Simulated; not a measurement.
# Er2As4Si2, a composed functional: a self-consistent calculation at fixed positions

Program: an electronic-structure code (development build), plane waves with its own PAW datasets. The cell is a known structure type with other elements put in, at an estimated volume. It was generated, and needn't be a real material.

## Input

Lengths are in Å, energies in eV and positions fractional. Keys for the starting density, mixing and convergence are left out.

```yaml
crystal:
  lattice:
    - [3.875375, 0.0, 0.0]
    - [0.0, 3.875375, 0.0]
    - [0.0, 0.0, 9.828313]
  atoms:
    - { symbol: Er, position: [0.25, 0.25, 0.23673] }
    - { symbol: Er, position: [0.75, 0.75, 0.76327] }
    - { symbol: As, position: [0.75, 0.25, 0.0] }
    - { symbol: As, position: [0.25, 0.75, 0.0] }
    - { symbol: As, position: [0.75, 0.75, 0.33681] }
    - { symbol: As, position: [0.25, 0.25, 0.66319] }
    - { symbol: Si, position: [0.75, 0.25, 0.5] }
    - { symbol: Si, position: [0.25, 0.75, 0.5] }
kpoints:
  mp_grid: { grid: [5, 5, 2], shift: [0.5, 0.5, 0.0] }
magnetization:
  spin_polarized: false
scf:
  occupations: { method: fermi_dirac }
  lower_state_search: "off"
hamiltonian:
  pseudopotentials: { kind: paw }
  xc:
    exchange: { pbe: { weight: 1.0, kappa: 1.097, mu: 0.1877 } }
    correlation: lda
basis:
  ecutwfc: 420
```

## Result

- Free energy: -45067.3922 eV per cell, -5633.4240 eV per atom (its zero depends on the PAW datasets)
- Energy extrapolated to zero smearing: -45066.9083 eV per cell
- Valence electrons: 112
- k-points at the start of the run: 12
- Spin: not polarised

Electrons near each atom are the smooth valence density's integral over a sphere (radii in Å: Er 1.40, As 1.40, Si 1.40). The spheres may overlap, only waves up to 11 Å⁻¹ are summed, and the values aren't ionic charges.

| Atom | Electrons |
|---|---|
| Er 1 | 20.16 |
| Er 2 | 20.16 |
| As 3 | 14.11 |
| As 4 | 14.11 |
| As 5 | 14.41 |
| As 6 | 14.41 |
| Si 7 | 3.56 |
| Si 8 | 3.56 |

Long-wave Fourier components of the smooth valence density, as its integral over the cell times exp(-iG·r), in electrons:

| h k l | d, Å | Re | Im |
|---|---|---|---|
| 0 0 1 | 9.828 | 10.3 | 0.00 |
| 0 0 2 | 4.914 | -17.6 | 0.00 |
| 0 1 1 | 3.605 | -13.1 | 0.00 |
| 0 1 -1 | 3.605 | 13.1 | 0.00 |
| 1 0 1 | 3.605 | -13.1 | 0.00 |
| 1 0 -1 | 3.605 | 13.1 | 0.00 |
| 0 0 3 | 3.276 | 32.1 | 0.00 |
| 0 1 2 | 3.043 | -22.9 | 0.00 |
| 0 1 -2 | 3.043 | 22.9 | 0.00 |
| 1 0 2 | 3.043 | -22.9 | 0.00 |
| 1 0 -2 | 3.043 | 22.9 | 0.00 |
| 1 1 0 | 2.740 | -25.7 | 0.00 |
| 1 -1 0 | 2.740 | 25.7 | 0.00 |
| 1 1 1 | 2.640 | 24.4 | 0.00 |

This state isn't known to be the ground state.
